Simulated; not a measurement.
# Tl3AsS3, PBEsol with spin-orbit coupling: a self-consistent calculation at fixed positions

Program: an electronic-structure code (development build), plane waves with its own PAW datasets. The cell is strained, with displaced atoms. It was generated, and needn't be a real material.

## Input

Lengths are in Å, energies in eV and positions fractional. Keys for the starting density, mixing and convergence are left out.

```yaml
crystal:
  lattice:
    - [6.061142, 0.020705, -0.029781]
    - [-1.637536, 5.92525, 0.052207]
    - [-1.691487, -2.197106, 5.439402]
  atoms:
    - { symbol: Tl, position: [0.999136, 0.007604, 0.627613] }
    - { symbol: Tl, position: [0.576924, 0.977796, 0.998111] }
    - { symbol: Tl, position: [0.977204, 0.591282, 0.969515] }
    - { symbol: As, position: [0.427492, 0.439161, 0.446384] }
    - { symbol: S, position: [0.419501, 0.398314, 0.069164] }
    - { symbol: S, position: [0.066302, 0.404749, 0.424298] }
    - { symbol: S, position: [0.434345, 0.056038, 0.449181] }
kpoints:
  mp_grid: { grid: [4, 3, 4], shift: [0.0, 0.5, 0.0] }
magnetization:
  noncollinear: true
  spin_orbit: true
scf:
  occupations: { method: gaussian, width: 0.0123 }
hamiltonian:
  pseudopotentials: { kind: paw_fr }
  xc: pbesol
basis:
  ecutwfc: 420
```

## Result

- Free energy: -41461.1358 eV per cell, -5923.0194 eV per atom (its zero depends on the PAW datasets)
- Energy extrapolated to zero smearing: -41461.1358 eV per cell
- Valence electrons: 72
- k-points at the start of the run: 26
- Spin: spinor wavefunctions, with every site's spin moment under 0.01 μB

Electrons near each atom are the smooth valence density's integral over a sphere (radii in Å: Tl 1.40, As 1.40, S 1.32). The spheres may overlap, only waves up to 11 Å⁻¹ are summed, and the values aren't ionic charges.

| Atom | Electrons |
|---|---|
| Tl 1 | 11.17 |
| Tl 2 | 11.16 |
| Tl 3 | 11.13 |
| As 4 | 14.28 |
| S 5 | 5.26 |
| S 6 | 5.36 |
| S 7 | 5.17 |

Long-wave Fourier components of the smooth valence density, as its integral over the cell times exp(-iG·r), in electrons:

| h k l | d, Å | Re | Im |
|---|---|---|---|
| 0 1 0 | 5.516 | -3.26 | -5.30 |
| 0 0 1 | 5.447 | -3.27 | -0.29 |
| 1 0 0 | 5.412 | -4.31 | -5.35 |
| 0 1 -1 | 4.873 | 6.77 | 1.29 |
| 1 0 -1 | 4.872 | 5.78 | -1.16 |
| 1 -1 0 | 4.850 | 5.74 | 0.83 |
| 1 -1 -1 | 3.653 | -23.2 | -3.51 |
| 1 1 -1 | 3.650 | -23.5 | -1.78 |
| 1 -1 1 | 3.592 | -20.4 | -1.09 |
| 0 1 1 | 3.315 | -1.28 | 18.7 |
| 1 1 0 | 3.306 | -4.23 | 15.2 |
| 1 0 1 | 3.269 | -1.36 | 20.2 |
| 0 2 -1 | 2.933 | -9.59 | -10.2 |
| 1 -2 0 | 2.929 | -8.67 | 11.7 |

This state isn't known to be the ground state.
